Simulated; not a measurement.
# F6CuSn, r2SCAN: a self-consistent calculation at fixed positions

Program: an electronic-structure code (development build), plane waves with its own PAW datasets. The cell is strained, with displaced atoms. It was generated, and needn't be a real material.

## Input

Lengths are in Å, energies in eV and positions fractional. Keys for the starting density, mixing and convergence are left out.

```yaml
crystal:
  lattice:
    - [2.49141, 4.355262, -0.001208]
    - [-2.493427, 4.356427, -0.054808]
    - [-2.444622, 1.423486, 4.405392]
  atoms:
    - { symbol: F, position: [0.375135, 0.583681, 0.211357], spin: 0.0 }
    - { symbol: F, position: [0.012354, 0.173618, 0.215524], spin: 0.0 }
    - { symbol: F, position: [0.785379, 0.760452, 0.242536], spin: 0.0 }
    - { symbol: F, position: [0.646087, 0.402169, 0.78834], spin: 0.0 }
    - { symbol: F, position: [0.015068, 0.794988, 0.761389], spin: 0.0 }
    - { symbol: F, position: [0.211117, 0.211994, 0.795854], spin: 0.0 }
    - { symbol: Cu, position: [0.481379, 0.027097, 0.452484], spin: 1.0 }
    - { symbol: Sn, position: [0.052039, 0.97059, 0.020941], spin: 0.0 }
kpoints:
  mp_grid: { grid: [4, 5, 4], shift: [0.0, 0.5, 0.0] }
magnetization:
  spin_polarized: true
scf:
  occupations: { method: methfessel_paxton, width: 0.1771 }
hamiltonian:
  pseudopotentials: { kind: paw }
  xc: r2scan
basis:
  ecutwfc: 500
```

## Result

- Free energy: -17522.1183 eV per cell, -2190.2648 eV per atom (its zero depends on the PAW datasets)
- Energy extrapolated to zero smearing: -17522.1203 eV per cell
- Valence electrons: 75
- k-points at the start of the run: 42
- Spin: collinear
- Total spin moment of the cell: about 1.0 μB

Electrons near each atom are the smooth valence density's integral over a sphere (radii in Å: F 0.96, Cu 1.40, Sn 1.40). The spheres may overlap, only waves up to 11 Å⁻¹ are summed, and the values aren't ionic charges. The spin moments are the program's own, from other spheres that don't overlap.

| Atom | Electrons | Spin moment, μB |
|---|---|---|
| F 1 | 7.11 | 0.01 |
| F 2 | 6.94 | 0.02 |
| F 3 | 6.69 | 0.12 |
| F 4 | 6.81 | 0.02 |
| F 5 | 6.74 | 0.04 |
| F 6 | 6.85 | 0.04 |
| Cu 7 | 17.62 | 0.74 |
| Sn 8 | 15.53 | 0.00 |

Long-wave Fourier components of the smooth valence density, as its integral over the cell times exp(-iG·r), in electrons:

| h k l | d, Å | Re | Im |
|---|---|---|---|
| 0 0 1 | 4.441 | 1.60 | -6.08 |
| 1 1 0 | 4.156 | -0.88 | -1.87 |
| 1 0 0 | 4.129 | 0.66 | -5.45 |
| 0 1 1 | 4.085 | -0.14 | -3.64 |
| 0 1 0 | 3.671 | 20.4 | -0.79 |
| 1 1 1 | 3.624 | 21.9 | 0.24 |
| 1 0 -1 | 3.607 | 21.5 | -6.74 |
| 1 1 -1 | 2.662 | 24.3 | -6.48 |
| 1 0 1 | 2.655 | 21.5 | 1.69 |
| 0 1 2 | 2.607 | 25.2 | 3.76 |
| 1 2 1 | 2.509 | 3.65 | -1.58 |
| 2 1 0 | 2.509 | 13.3 | -2.87 |
| 1 -1 -1 | 2.492 | 4.67 | 0.57 |
| 0 1 -1 | 2.295 | -11.4 | 5.78 |

This state isn't known to be the ground state.
